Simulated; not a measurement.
# Na2I2O6, a composed functional: a self-consistent calculation at fixed positions

Program: an electronic-structure code (development build), plane waves with its own PAW datasets. The cell is a slab in vacuum. It was generated, and needn't be a real material.

## Input

Lengths are in Å, energies in eV and positions fractional. Keys for the starting density, mixing and convergence are left out.

```yaml
crystal:
  lattice:
    - [4.285813, 0.0, 0.0]
    - [-0.536766, -4.399212, 0.0]
    - [0.0, 0.0, 18.899321]
  atoms:
    - { symbol: Na, position: [0.929482, 0.029475, 0.053865] }
    - { symbol: Na, position: [0.04501, 0.07612, 0.271091] }
    - { symbol: I, position: [0.538486, 0.535419, 0.175302] }
    - { symbol: I, position: [0.542673, 0.585061, 0.391676] }
    - { symbol: O, position: [0.013666, 0.056029, 0.152884] }
    - { symbol: O, position: [0.009666, 0.052094, 0.38316] }
    - { symbol: O, position: [0.010255, 0.488773, 0.062055] }
    - { symbol: O, position: [0.031575, 0.566411, 0.278884] }
    - { symbol: O, position: [0.492378, 0.052953, 0.053351] }
    - { symbol: O, position: [0.529106, 0.086543, 0.278564] }
kpoints:
  mp_grid: { grid: [4, 4, 1], shift: [0.5, 0.0, 0.0] }
magnetization:
  spin_polarized: false
scf:
  occupations: { method: methfessel_paxton, width: 0.0114 }
  lower_state_search: "off"
hamiltonian:
  pseudopotentials: { kind: paw }
  xc: { exchange: { slater: 0.26, pbe: 0.74 }, correlation: lda }
basis:
  ecutwfc: 420
```

## Result

- Free energy: -21410.0052 eV per cell, -2141.0005 eV per atom (its zero depends on the PAW datasets)
- Energy extrapolated to zero smearing: -21410.0050 eV per cell
- Valence electrons: 88
- k-points at the start of the run: 8
- Spin: not polarised

Electrons near each atom are the smooth valence density's integral over a sphere (radii in Å: Na 1.40, I 1.40, O 0.95). The spheres may overlap, only waves up to 11 Å⁻¹ are summed, and the values aren't ionic charges.

| Atom | Electrons |
|---|---|
| Na 1 | 9.24 |
| Na 2 | 8.91 |
| I 3 | 14.53 |
| I 4 | 14.66 |
| O 5 | 5.32 |
| O 6 | 5.24 |
| O 7 | 5.23 |
| O 8 | 5.28 |
| O 9 | 5.27 |
| O 10 | 5.29 |

Long-wave Fourier components of the smooth valence density, as its integral over the cell times exp(-iG·r), in electrons:

| h k l | d, Å | Re | Im |
|---|---|---|---|
| 0 0 1 | 18.899 | 9.80 | -62.0 |
| 0 0 2 | 9.450 | -11.3 | -3.66 |
| 0 0 3 | 6.300 | 8.72 | -16.4 |
| 0 0 4 | 4.725 | -7.65 | -6.67 |
| 0 1 0 | 4.399 | 0.17 | -1.78 |
| 0 1 1 | 4.285 | 6.74 | -4.30 |
| 0 1 -1 | 4.285 | 9.28 | -8.14 |
| 1 0 0 | 4.254 | 0.09 | 5.99 |
| 1 0 1 | 4.150 | 11.1 | 2.41 |
| 1 0 -1 | 4.150 | 5.38 | 0.57 |
| 0 1 2 | 3.988 | -1.64 | -1.49 |
| 0 1 -2 | 3.988 | 8.31 | 4.18 |
| 1 0 2 | 3.879 | 2.41 | -1.26 |
| 1 0 -2 | 3.879 | -0.11 | 7.54 |

This state isn't known to be the ground state.
